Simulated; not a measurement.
# O6Pb2Ti2, PBE +U: a self-consistent calculation at fixed positions

Program: an electronic-structure code (development build), plane waves with its own PAW datasets. The cell matches entry 1521255 of the Crystallography Open Database, at 1.000 times its volume per atom.

## Input

Lengths are in Å, energies in eV and positions fractional. Keys for the starting density, mixing and convergence are left out.

```yaml
crystal:
  lattice:
    - [3.9039, 3.9039, 0.0]
    - [0.0, 3.9039, 4.1348]
    - [3.9039, 0.0, 4.1348]
  atoms:
    - { symbol: O, position: [0.4435, 0.5565, 0.0565] }
    - { symbol: O, position: [0.9435, 0.0565, 0.5565] }
    - { symbol: O, position: [0.4435, 0.0565, 0.5565] }
    - { symbol: O, position: [0.9435, 0.5565, 0.0565] }
    - { symbol: O, position: [0.43305, 0.06695, 0.06695] }
    - { symbol: O, position: [0.93305, 0.56695, 0.56695] }
    - { symbol: Pb, position: [0.0, 0.0, 0.0] }
    - { symbol: Pb, position: [0.5, 0.5, 0.5] }
    - { symbol: Ti, position: [0.23595, 0.26405, 0.26405] }
    - { symbol: Ti, position: [0.73595, 0.76405, 0.76405] }
kpoints:
  mp_grid: { grid: [4, 4, 4], shift: [0.0, 0.5, 0.5] }
magnetization:
  spin_polarized: true
scf:
  occupations: { method: gaussian, width: 0.0227 }
hamiltonian:
  pseudopotentials: { kind: paw }
  xc: pbe
  hubbard:
    projectors: atomic
    sites: [{ species: Ti, l: d, u_eff: 4.85 }]
    double_counting: amf
basis:
  ecutwfc: 420
```

## Result

- Free energy: -32224.6877 eV per cell, -3222.4688 eV per atom (its zero depends on the PAW datasets)
- Energy extrapolated to zero smearing: -32224.6877 eV per cell
- Valence electrons: 88
- k-points at the start of the run: 11
- Spin: collinear, with every site's spin moment under 0.01 μB

Electrons near each atom are the smooth valence density's integral over a sphere (radii in Å: O 0.95, Pb 1.40, Ti 1.40). The spheres may overlap, only waves up to 11 Å⁻¹ are summed, and the values aren't ionic charges.

| Atom | Electrons |
|---|---|
| O 1 | 5.71 |
| O 2 | 5.71 |
| O 3 | 5.71 |
| O 4 | 5.71 |
| O 5 | 5.80 |
| O 6 | 5.80 |
| Pb 7 | 11.84 |
| Pb 8 | 11.84 |
| Ti 9 | 12.53 |
| Ti 10 | 12.53 |

Long-wave Fourier components of the smooth valence density, as its integral over the cell times exp(-iG·r), in electrons:

| h k l | d, Å | Re | Im |
|---|---|---|---|
| 0 1 1 | 4.135 | -7.05 | 8.86 |
| 1 0 1 | 3.904 | -8.68 | 0.00 |
| 1 1 0 | 3.904 | -8.68 | 0.00 |
| 1 0 -1 | 2.839 | 21.9 | -4.02 |
| 1 1 2 | 2.839 | 21.9 | 4.02 |
| 1 -1 0 | 2.839 | 21.9 | -4.02 |
| 1 2 1 | 2.839 | 21.9 | 4.02 |
| 0 1 -1 | 2.760 | 18.5 | 0.00 |
| 2 1 1 | 2.760 | 18.5 | 0.00 |
| 0 0 2 | 2.296 | 15.3 | -12.9 |
| 0 2 0 | 2.296 | 15.3 | -12.9 |
| 2 0 0 | 2.296 | 15.3 | 12.9 |
| 2 2 2 | 2.296 | 15.3 | -12.9 |
| 0 2 2 | 2.067 | 19.5 | -22.4 |

This state isn't known to be the ground state.
